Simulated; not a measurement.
# Tl3Tb3Mg3, a composed functional: a self-consistent calculation at fixed positions

Program: an electronic-structure code (development build), plane waves with its own PAW datasets. The cell is a known structure type with other elements put in, at an estimated volume. It was generated, and needn't be a real material.

## Input

Lengths are in Å, energies in eV and positions fractional. Keys for the starting density, mixing and convergence are left out.

```yaml
crystal:
  lattice:
    - [3.78777226, 6.56061314, 0.0]
    - [-3.78777226, 6.56061314, 0.0]
    - [0.0, 0.0, 4.64247518]
  atoms:
    - { symbol: Tl, position: [0.3333, 0.3334, 0.5] }
    - { symbol: Tl, position: [0.6667, 0.6666, 0.5] }
    - { symbol: Tl, position: [0.0, 0.0, 0.0] }
    - { symbol: Tb, position: [0.57295, 0.42705, 0.0] }
    - { symbol: Tb, position: [0.42705, 0.0, 0.0] }
    - { symbol: Tb, position: [0.0, 0.57295, 0.0] }
    - { symbol: Mg, position: [0.2437, 0.7563, 0.5] }
    - { symbol: Mg, position: [0.7563, 0.0, 0.5] }
    - { symbol: Mg, position: [0.0, 0.2437, 0.5] }
kpoints:
  mp_grid: { grid: [3, 3, 4], shift: [0.0, 0.0, 0.0] }
magnetization:
  spin_polarized: false
scf:
  occupations: { method: cold, width: 0.03 }
  lower_state_search: "off"
hamiltonian:
  pseudopotentials: { kind: paw }
  xc: { exchange: rpbe, correlation: lyp }
basis:
  ecutwfc: 420
```

## Result

- Free energy: -69940.2888 eV per cell, -7771.1432 eV per atom (its zero depends on the PAW datasets)
- Energy extrapolated to zero smearing: -69940.2852 eV per cell
- Valence electrons: 126
- k-points at the start of the run: 12
- Spin: not polarised

Electrons near each atom are the smooth valence density's integral over a sphere (radii in Å: Tl 1.40, Tb 1.40, Mg 1.40). The spheres may overlap, only waves up to 11 Å⁻¹ are summed, and the values aren't ionic charges.

| Atom | Electrons |
|---|---|
| Tl 1 | 11.55 |
| Tl 2 | 11.55 |
| Tl 3 | 11.51 |
| Tb 4 | 16.83 |
| Tb 5 | 16.84 |
| Tb 6 | 16.83 |
| Mg 7 | 8.97 |
| Mg 8 | 8.97 |
| Mg 9 | 8.97 |

Long-wave Fourier components of the smooth valence density, as its integral over the cell times exp(-iG·r), in electrons:

| h k l | d, Å | Re | Im |
|---|---|---|---|
| 0 1 0 | 6.561 | -3.52 | 0.00 |
| 1 1 0 | 6.561 | -3.51 | 0.00 |
| 1 0 0 | 6.561 | -3.51 | 0.00 |
| 0 0 1 | 4.643 | 9.96 | 0.00 |
| 0 1 1 | 3.790 | -1.90 | 0.00 |
| 0 1 -1 | 3.790 | -1.90 | 0.00 |
| 1 1 1 | 3.790 | -1.94 | 0.00 |
| 1 1 -1 | 3.790 | -1.94 | 0.00 |
| 1 0 1 | 3.790 | -1.94 | 0.00 |
| 1 0 -1 | 3.790 | -1.94 | 0.00 |
| 1 2 0 | 3.788 | 2.75 | -7.72 |
| 1 -1 0 | 3.788 | 2.75 | -7.72 |
| 2 1 0 | 3.788 | 2.74 | 7.73 |
| 0 2 0 | 3.280 | 20.1 | 0.00 |

A later search on this cell and these settings reached a state 23 meV per atom lower, so the state above isn't the ground state.
